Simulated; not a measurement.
# SiP, PBE: a self-consistent calculation at fixed positions

Program: an electronic-structure code (development build), plane waves with its own PAW datasets. The cell is a known structure type with other elements put in, at an estimated volume. It was generated, and needn't be a real material.

## Input

Lengths are in Å, energies in eV and positions fractional. Keys for the starting density, mixing and convergence are left out.

```yaml
crystal:
  lattice:
    - [0.0, 2.541754, 2.541754]
    - [2.541754, 0.0, 2.541754]
    - [2.541754, 2.541754, 0.0]
  atoms:
    - { symbol: Si, position: [0.0, 0.0, 0.0] }
    - { symbol: P, position: [0.25, 0.25, 0.25] }
kpoints:
  mp_grid: { grid: [6, 6, 6], shift: [0.0, 0.0, 0.0] }
magnetization:
  spin_polarized: false
scf:
  occupations: { method: methfessel_paxton, width: 0.0612 }
  lower_state_search: "off"
hamiltonian:
  pseudopotentials: { kind: paw }
  xc: pbe
basis:
  ecutwfc: 420
```

## Result

- Free energy: -1390.9281 eV per cell, -695.4641 eV per atom (its zero depends on the PAW datasets)
- Energy extrapolated to zero smearing: -1390.9279 eV per cell
- Valence electrons: 9
- k-points at the start of the run: 16
- Spin: not polarised

Electrons near each atom are the smooth valence density's integral over a sphere (radii in Å: Si 1.40, P 1.39). The spheres may overlap, only waves up to 11 Å⁻¹ are summed, and the values aren't ionic charges.

| Atom | Electrons |
|---|---|
| Si 1 | 3.97 |
| P 2 | 5.12 |

Long-wave Fourier components of the smooth valence density, as the integral over the cell of the density times exp(-iG·r), in electrons:

| h k l | d, Å | Re | Im |
|---|---|---|---|
| 0 0 1 | 2.935 | 1.00 | -1.71 |
| 0 1 0 | 2.935 | 1.00 | -1.71 |
| 1 0 0 | 2.935 | 1.00 | -1.71 |
| 1 1 1 | 2.935 | 1.00 | 1.71 |
| 0 1 1 | 2.542 | -0.57 | 0.00 |
| 1 0 1 | 2.542 | -0.57 | 0.00 |
| 1 1 0 | 2.542 | -0.57 | 0.00 |
| 0 1 2 | 1.533 | -0.25 | -0.24 |
| 0 2 1 | 1.533 | -0.25 | -0.24 |
| 1 0 2 | 1.533 | -0.25 | -0.24 |
| 1 1 -1 | 1.533 | -0.25 | 0.24 |
| 1 2 0 | 1.533 | -0.25 | -0.24 |
| 1 2 2 | 1.533 | -0.25 | 0.24 |
| 1 -1 1 | 1.533 | -0.25 | 0.24 |

This state isn't known to be the ground state.
